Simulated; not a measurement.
# Bi2Zn2, PBE0 with spin-orbit coupling: a self-consistent calculation at fixed positions

Program: an electronic-structure code (development build), plane waves with its own PAW datasets. The cell is strained, with displaced atoms. It was generated, and needn't be a real material.

## Input

Lengths are in Å, energies in eV and positions fractional. Keys for the starting density, mixing and convergence are left out.

```yaml
crystal:
  lattice:
    - [2.314408, 3.966945, 0.081322]
    - [-2.170501, 3.88386, -0.032792]
    - [0.183964, 0.04517, 7.176161]
  atoms:
    - { symbol: Bi, position: [0.33967, 0.296364, 0.388322] }
    - { symbol: Bi, position: [0.658585, 0.666795, 0.87654] }
    - { symbol: Zn, position: [0.367638, 0.291884, 0.995943] }
    - { symbol: Zn, position: [0.681941, 0.615889, 0.519354] }
kpoints:
  mp_grid: { grid: [3, 3, 2], shift: [0, 0, 0] }
magnetization:
  noncollinear: true
  spin_orbit: true
scf:
  occupations: { method: fermi_dirac, width: 0.0502 }
hamiltonian:
  pseudopotentials: { kind: paw_fr }
  xc: pbe0
basis:
  ecutwfc: 420
```

## Result

The hybrid ran on the mesh above. Its free energy and density were then corrected to a 5×5×3 mesh, by adding the change that a PBE run showed between the two meshes.

- Free energy: -31455.1510 eV per cell, -7863.7877 eV per atom (its zero depends on the PAW datasets)
- Valence electrons: 54
- k-points at the start of the run: 10
- Spin: spinor wavefunctions, with every site's spin moment under 0.01 μB

Electrons near each atom are the smooth valence density's integral over a sphere (radii in Å: Bi 1.40, Zn 1.40). The spheres may overlap, only waves up to 11 Å⁻¹ are summed, and the values aren't ionic charges.

| Atom | Electrons |
|---|---|
| Bi 1 | 12.90 |
| Bi 2 | 13.01 |
| Zn 3 | 11.17 |
| Zn 4 | 11.20 |

Long-wave Fourier components of the smooth valence density, as its integral over the cell times exp(-iG·r), in electrons:

| h k l | d, Å | Re | Im |
|---|---|---|---|
| 0 0 1 | 7.169 | -0.57 | 2.36 |
| 1 0 0 | 3.952 | -21.3 | 1.61 |
| 1 1 0 | 3.923 | -19.1 | -2.46 |
| 0 1 0 | 3.830 | -17.3 | -3.72 |
| 0 0 2 | 3.584 | 19.8 | 16.8 |
| 1 0 1 | 3.537 | -13.6 | -4.41 |
| 1 1 1 | 3.458 | 10.3 | 5.65 |
| 0 1 -1 | 3.433 | 14.7 | -0.10 |
| 1 1 -1 | 3.426 | -11.5 | 4.70 |
| 1 0 -1 | 3.389 | 8.76 | -2.64 |
| 0 1 1 | 3.326 | -8.16 | -4.88 |
| 1 0 2 | 2.724 | -7.30 | -6.77 |
| 0 1 -2 | 2.668 | -10.3 | 0.57 |
| 1 1 2 | 2.661 | -8.45 | -7.13 |

This state isn't known to be the ground state.
